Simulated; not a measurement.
# Sc2Ru2, LDA with spin-orbit coupling: a self-consistent calculation at fixed positions

Program: an electronic-structure code (development build), plane waves with its own PAW datasets. The cell is strained, with displaced atoms. It was generated, and needn't be a real material.

## Input

Lengths are in Å, energies in eV and positions fractional. Keys for the starting density, mixing and convergence are left out.

```yaml
crystal:
  lattice:
    - [3.212289, 0.017253, -3.234175]
    - [0.007413, 3.226069, -0.00984]
    - [3.215616, -0.002426, 3.237502]
  atoms:
    - { symbol: Sc, position: [0.979373, 0.537752, 0.497907] }
    - { symbol: Sc, position: [0.494775, 0.546415, 0.003303] }
    - { symbol: Ru, position: [0.008098, 0.020332, 0.017819], spin: 2, spin_axis: [0.7047, -0.00053, 0.7095] }
    - { symbol: Ru, position: [0.495518, 0.054996, 0.48824], spin: 2, spin_axis: [0.7047, -0.00053, 0.7095] }
kpoints:
  mp_grid: { grid: [4, 6, 4], shift: [0.0, 0.5, 0.0] }
magnetization:
  noncollinear: true
  spin_orbit: true
scf:
  occupations: { method: fermi_dirac, width: 0.0515 }
hamiltonian:
  pseudopotentials: { kind: paw_fr }
  xc: lda
basis:
  ecutwfc: 420
```

## Result

- Free energy: -15699.5340 eV per cell, -3924.8835 eV per atom (its zero depends on the PAW datasets)
- Energy extrapolated to zero smearing: -15699.5144 eV per cell
- Valence electrons: 54
- k-points at the start of the run: 96
- Spin: spinor wavefunctions, with every site's spin moment under 0.01 μB

Electrons near each atom are the smooth valence density's integral over a sphere (radii in Å: Sc 1.40, Ru 1.40). The spheres may overlap, only waves up to 11 Å⁻¹ are summed, and the values aren't ionic charges.

| Atom | Electrons |
|---|---|
| Sc 1 | 9.86 |
| Sc 2 | 9.86 |
| Ru 3 | 15.15 |
| Ru 4 | 15.15 |

Long-wave Fourier components of the smooth valence density, as its integral over the cell times exp(-iG·r), in electrons:

| h k l | d, Å | Re | Im |
|---|---|---|---|
| 0 0 1 | 4.563 | -0.05 | -2.67 |
| 1 0 0 | 4.558 | -0.08 | -0.19 |
| 1 0 -1 | 3.236 | 7.18 | -1.01 |
| 0 1 0 | 3.226 | 6.93 | -1.28 |
| 1 0 1 | 3.214 | 6.99 | -1.68 |
| 1 1 0 | 2.643 | 0.14 | 0.32 |
| 0 1 -1 | 2.635 | 0.76 | 3.44 |
| 0 1 1 | 2.633 | 0.20 | 0.75 |
| 1 -1 0 | 2.624 | 0.63 | -2.66 |
| 1 1 -1 | 2.292 | 23.1 | -4.90 |
| 1 1 1 | 2.282 | 23.0 | -5.50 |
| 0 0 2 | 2.281 | 23.4 | -0.60 |
| 2 0 0 | 2.279 | 23.4 | 1.22 |
| 1 -1 -1 | 2.278 | 22.6 | 6.68 |

This state isn't known to be the ground state.
